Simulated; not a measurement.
# Li4Cl4O8, r2SCAN: a self-consistent calculation at fixed positions

Program: an electronic-structure code (development build), plane waves with its own PAW datasets. The cell is strained, with displaced atoms. It was generated, and needn't be a real material.

## Input

Lengths are in Å, energies in eV and positions fractional. Keys for the starting density, mixing and convergence are left out.

```yaml
crystal:
  lattice:
    - [4.824148, -0.057952, -0.001072]
    - [-0.057952, 4.711619, -0.019093]
    - [-0.002337, -0.041636, 10.223066]
  atoms:
    - { symbol: Li, position: [0.253401, 0.737729, 0.251893] }
    - { symbol: Li, position: [0.730649, 0.244525, 0.750548] }
    - { symbol: Li, position: [0.770544, 0.250369, 0.253591] }
    - { symbol: Li, position: [0.247641, 0.745402, 0.748717] }
    - { symbol: Cl, position: [0.737678, 0.752937, 0.064586] }
    - { symbol: Cl, position: [0.737689, 0.762272, 0.574491] }
    - { symbol: Cl, position: [0.241241, 0.27456, 0.425383] }
    - { symbol: Cl, position: [0.270142, 0.2462, 0.930378] }
    - { symbol: O, position: [0.566833, 0.547111, 0.151008] }
    - { symbol: O, position: [0.938021, 0.552693, 0.659785] }
    - { symbol: O, position: [0.940068, 0.948531, 0.151312] }
    - { symbol: O, position: [0.542163, 0.94098, 0.659495] }
    - { symbol: O, position: [0.05414, 0.448172, 0.340478] }
    - { symbol: O, position: [0.455394, 0.437906, 0.842387] }
    - { symbol: O, position: [0.44545, 0.037653, 0.341973] }
    - { symbol: O, position: [0.043644, 0.057252, 0.841745] }
kpoints:
  mp_grid: { grid: [4, 4, 2], shift: [0.0, 0.0, 0.5] }
magnetization:
  spin_polarized: false
scf:
  occupations: { method: fermi_dirac, width: 0.1163 }
  lower_state_search: "off"
hamiltonian:
  pseudopotentials: { kind: paw }
  xc: r2scan
basis:
  ecutwfc: 500
```

## Result

- Free energy: -9694.4759 eV per cell, -605.9047 eV per atom (its zero depends on the PAW datasets)
- Energy extrapolated to zero smearing: -9694.4759 eV per cell
- Valence electrons: 88
- k-points at the start of the run: 16
- Spin: not polarised

Electrons near each atom are the smooth valence density's integral over a sphere (radii in Å: Li 1.40, Cl 1.28, O 0.95). The spheres may overlap, only waves up to 11 Å⁻¹ are summed, and the values aren't ionic charges.

| Atom | Electrons |
|---|---|
| Li 1 | 3.54 |
| Li 2 | 3.73 |
| Li 3 | 3.58 |
| Li 4 | 3.52 |
| Cl 5 | 7.40 |
| Cl 6 | 7.22 |
| Cl 7 | 7.18 |
| Cl 8 | 7.18 |
| O 9 | 5.85 |
| O 10 | 5.71 |
| O 11 | 5.78 |
| O 12 | 5.86 |
| O 13 | 5.91 |
| O 14 | 5.85 |
| O 15 | 5.63 |
| O 16 | 5.70 |

Long-wave Fourier components of the smooth valence density, as its integral over the cell times exp(-iG·r), in electrons:

| h k l | d, Å | Re | Im |
|---|---|---|---|
| 0 0 1 | 10.223 | 0.76 | 0.51 |
| 0 0 2 | 5.111 | -13.2 | 0.06 |
| 1 0 0 | 4.823 | -1.23 | 1.09 |
| 0 1 0 | 4.710 | -0.18 | 0.09 |
| 1 0 -1 | 4.363 | -0.07 | 2.04 |
| 1 0 1 | 4.361 | -1.07 | -0.04 |
| 0 1 -1 | 4.291 | 0.45 | -1.17 |
| 0 1 1 | 4.265 | 0.38 | -0.01 |
| 1 0 -2 | 3.509 | -24.3 | -0.18 |
| 1 0 2 | 3.507 | 22.9 | 0.39 |
| 0 1 -2 | 3.478 | -23.3 | 0.82 |
| 0 1 2 | 3.450 | 23.3 | 0.00 |
| 1 -1 0 | 3.412 | 10.7 | 0.98 |
| 0 0 3 | 3.408 | 1.58 | -1.24 |

This state isn't known to be the ground state.
